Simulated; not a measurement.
# Ta2I4O2, PBE: a self-consistent calculation at fixed positions

Program: an electronic-structure code (development build), plane waves with its own PAW datasets. The cell matches entry 2004011 of the Crystallography Open Database, at 1.013 times its volume per atom.

## Input

Lengths are in Å, energies in eV and positions fractional. Keys for the starting density, mixing and convergence are left out.

```yaml
crystal:
  lattice:
    - [0.0, 3.879338, 0.0]
    - [7.685264, -1.939669, 0.0]
    - [1.983827, 0.0, -7.2318]
  atoms:
    - { symbol: Ta, position: [0.00031, 0.00062, 0.7074] }
    - { symbol: Ta, position: [0.99969, 0.99938, 0.2926] }
    - { symbol: I, position: [0.12782, 0.25564, 0.9322] }
    - { symbol: I, position: [0.87218, 0.74436, 0.0678] }
    - { symbol: I, position: [0.15473, 0.30946, 0.4143] }
    - { symbol: I, position: [0.84527, 0.69054, 0.5857] }
    - { symbol: O, position: [0.4977, 0.9954, 0.707] }
    - { symbol: O, position: [0.5023, 0.0046, 0.293] }
kpoints:
  mp_grid: { grid: [5, 3, 3], shift: [0.0, 0.0, 0.0] }
magnetization:
  spin_polarized: false
scf:
  occupations: { method: methfessel_paxton, width: 0.0121 }
  lower_state_search: "off"
hamiltonian:
  pseudopotentials: { kind: paw }
  xc: pbe
basis:
  ecutwfc: 420
```

## Result

- Free energy: -51056.4899 eV per cell, -6382.0612 eV per atom (its zero depends on the PAW datasets)
- Energy extrapolated to zero smearing: -51056.4899 eV per cell
- Valence electrons: 106
- k-points at the start of the run: 23
- Spin: not polarised

Electrons near each atom are the smooth valence density's integral over a sphere (radii in Å: Ta 1.40, I 1.40, O 0.95). The spheres may overlap, only waves up to 11 Å⁻¹ are summed, and the values aren't ionic charges.

| Atom | Electrons |
|---|---|
| Ta 1 | 11.42 |
| Ta 2 | 11.42 |
| I 3 | 15.14 |
| I 4 | 15.14 |
| I 5 | 15.17 |
| I 6 | 15.17 |
| O 7 | 5.76 |
| O 8 | 5.76 |

Long-wave Fourier components of the smooth valence density, as the integral over the cell of the density times exp(-iG·r), in electrons:

| h k l | d, Å | Re | Im |
|---|---|---|---|
| 0 1 0 | 7.412 | 21.8 | 0.00 |
| 0 0 1 | 7.232 | -7.38 | 0.00 |
| 0 1 1 | 6.035 | -2.52 | 0.00 |
| 0 1 -1 | 4.603 | 1.55 | 0.00 |
| 1 0 0 | 3.753 | 36.1 | 0.00 |
| 1 -1 0 | 3.753 | 36.1 | 0.00 |
| 0 2 1 | 3.722 | -6.41 | 0.00 |
| 0 2 0 | 3.706 | -15.3 | 0.00 |
| 0 1 2 | 3.653 | 10.6 | 0.00 |
| 0 0 2 | 3.616 | 4.78 | 0.00 |
| 1 0 1 | 3.426 | -0.76 | 0.00 |
| 1 -1 -1 | 3.426 | -0.76 | 0.00 |
| 1 0 -1 | 3.244 | 4.41 | 0.00 |
| 1 -1 1 | 3.244 | 4.41 | 0.00 |

This state isn't known to be the ground state.
